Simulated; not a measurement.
# Y2Pd4Sn2, r2SCAN: a self-consistent calculation at fixed positions

Program: an electronic-structure code (development build), plane waves with its own PAW datasets. The cell is a slab in vacuum. It was generated, and needn't be a real material.

## Input

Lengths are in Å, energies in eV and positions fractional. Keys for the starting density, mixing and convergence are left out.

```yaml
crystal:
  lattice:
    - [4.820616, 0.0, 0.0]
    - [-2.368074, -4.093712, 0.0]
    - [0.0, 0.0, 23.75517702]
  atoms:
    - { symbol: "Y", position: [0.367128, 0.617413, 0.39752957] }
    - { symbol: "Y", position: [0.077809, 0.951229, 0.5628938] }
    - { symbol: Pd, position: [0.746815, 0.340638, 0.35781674] }
    - { symbol: Pd, position: [0.378443, 0.625236, 0.51390151] }
    - { symbol: Pd, position: [0.097184, 0.96913, 0.43827966] }
    - { symbol: Pd, position: [0.71106, 0.308917, 0.60207805] }
    - { symbol: Sn, position: [0.762102, 0.323573, 0.48151728] }
    - { symbol: Sn, position: [0.41358, 0.615413, 0.64218326] }
kpoints:
  mp_grid: { grid: [4, 5, 1], shift: [0.5, 0.5, 0.0] }
magnetization:
  spin_polarized: false
scf:
  occupations: { method: fermi_dirac }
  lower_state_search: "off"
hamiltonian:
  pseudopotentials: { kind: paw }
  xc: r2scan
efield:
  axis: 3
  dipole_correction: true
  amplitude: -0.294
basis:
  ecutwfc: 500
```

## Result

- Free energy: -47742.9636 eV per cell, -5967.8705 eV per atom (its zero depends on the PAW datasets)
- Energy extrapolated to zero smearing: -47742.8851 eV per cell
- Valence electrons: 122
- k-points at the start of the run: 10
- Spin: not polarised

Electrons near each atom are the smooth valence density's integral over a sphere (radii in Å: Y 1.40, Pd 1.40, Sn 1.40). The spheres may overlap, only waves up to 11 Å⁻¹ are summed, and the values aren't ionic charges.

| Atom | Electrons |
|---|---|
| Y 1 | 8.89 |
| Y 2 | 8.91 |
| Pd 3 | 17.21 |
| Pd 4 | 17.40 |
| Pd 5 | 17.34 |
| Pd 6 | 17.34 |
| Sn 7 | 12.31 |
| Sn 8 | 12.16 |

Long-wave Fourier components of the smooth valence density, as its integral over the cell times exp(-iG·r), in electrons:

| h k l | d, Å | Re | Im |
|---|---|---|---|
| 0 0 1 | 23.755 | -101 | -1.50 |
| 0 0 2 | 11.878 | 51.2 | 2.04 |
| 0 0 3 | 7.918 | -2.87 | -1.65 |
| 0 0 4 | 5.939 | -20.2 | 1.51 |
| 0 0 5 | 4.751 | 14.8 | -2.97 |
| 1 0 0 | 4.173 | -8.73 | 6.43 |
| 1 -1 0 | 4.135 | -14.8 | -4.42 |
| 1 0 1 | 4.110 | 9.08 | -11.1 |
| 1 0 -1 | 4.110 | 1.05 | 6.70 |
| 0 1 0 | 4.094 | -19.4 | -7.96 |
| 1 -1 1 | 4.074 | 1.98 | 7.49 |
| 1 -1 -1 | 4.074 | 18.5 | -0.14 |
| 0 1 1 | 4.034 | 7.65 | 1.60 |
| 0 1 -1 | 4.034 | 18.6 | 7.70 |

This state isn't known to be the ground state.
